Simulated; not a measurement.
# Ba2Y2Ag2Te6, PBE: a self-consistent calculation at fixed positions

Program: an electronic-structure code (development build), plane waves with its own PAW datasets. The cell matches entry 1509226 of the Crystallography Open Database, at 1.048 times its volume per atom.

## Input

Lengths are in Å, energies in eV and positions fractional. Keys for the starting density, mixing and convergence are left out.

```yaml
crystal:
  lattice:
    - [4.548408, 0.0, 0.0]
    - [2.274204, -7.545971, 0.0]
    - [0.0, 0.0, -11.516037]
  atoms:
    - { symbol: Ba, position: [0.75483, 0.49034, 0.75] }
    - { symbol: Ba, position: [0.24517, 0.50966, 0.25] }
    - { symbol: "Y", position: [0.0, 0.0, 0.0] }
    - { symbol: "Y", position: [0.0, 0.0, 0.5] }
    - { symbol: Ag, position: [0.46833, 0.06334, 0.75] }
    - { symbol: Ag, position: [0.53167, 0.93666, 0.25] }
    - { symbol: Te, position: [0.36053, 0.27894, 0.94967] }
    - { symbol: Te, position: [0.63947, 0.72106, 0.44967] }
    - { symbol: Te, position: [0.63947, 0.72106, 0.05033] }
    - { symbol: Te, position: [0.36053, 0.27894, 0.55033] }
    - { symbol: Te, position: [0.07954, 0.84092, 0.75] }
    - { symbol: Te, position: [0.92046, 0.15908, 0.25] }
kpoints:
  mp_grid: { grid: [4, 3, 2], shift: [0.0, 0.0, 0.5] }
magnetization:
  spin_polarized: false
scf:
  occupations: { method: fermi_dirac }
  lower_state_search: "off"
hamiltonian:
  pseudopotentials: { kind: paw }
  xc: pbe
basis:
  ecutwfc: 420
```

## Result

- Free energy: -76672.6049 eV per cell, -6389.3837 eV per atom (its zero depends on the PAW datasets)
- Energy extrapolated to zero smearing: -76672.6038 eV per cell
- Valence electrons: 176
- k-points at the start of the run: 7
- Spin: not polarised

Electrons near each atom are the smooth valence density's integral over a sphere (radii in Å: Ba 1.40, Y 1.40, Ag 1.40, Te 1.40). The spheres may overlap, only waves up to 11 Å⁻¹ are summed, and the values aren't ionic charges.

| Atom | Electrons |
|---|---|
| Ba 1 | 7.33 |
| Ba 2 | 7.33 |
| Y 3 | 8.73 |
| Y 4 | 8.73 |
| Ag 5 | 18.06 |
| Ag 6 | 18.06 |
| Te 7 | 14.18 |
| Te 8 | 14.18 |
| Te 9 | 14.18 |
| Te 10 | 14.18 |
| Te 11 | 14.23 |
| Te 12 | 14.23 |

Long-wave Fourier components of the smooth valence density, as its integral over the cell times exp(-iG·r), in electrons:

| h k l | d, Å | Re | Im |
|---|---|---|---|
| 0 1 0 | 7.546 | 40.5 | 0.00 |
| 0 1 1 | 6.312 | 7.79 | 0.00 |
| 0 1 -1 | 6.312 | -7.79 | 0.00 |
| 0 0 2 | 5.758 | -13.9 | 0.00 |
| 0 1 2 | 4.578 | -23.0 | 0.00 |
| 0 1 -2 | 4.578 | -23.0 | 0.00 |
| 1 0 0 | 4.355 | -25.3 | 0.00 |
| 1 1 0 | 4.355 | -25.3 | 0.00 |
| 1 0 1 | 4.073 | 18.0 | 0.00 |
| 1 0 -1 | 4.073 | -18.0 | 0.00 |
| 1 1 1 | 4.073 | -18.0 | 0.00 |
| 1 1 -1 | 4.073 | 18.0 | 0.00 |
| 0 2 0 | 3.773 | -8.58 | 0.00 |
| 0 2 1 | 3.586 | -5.51 | 0.00 |

This state isn't known to be the ground state.
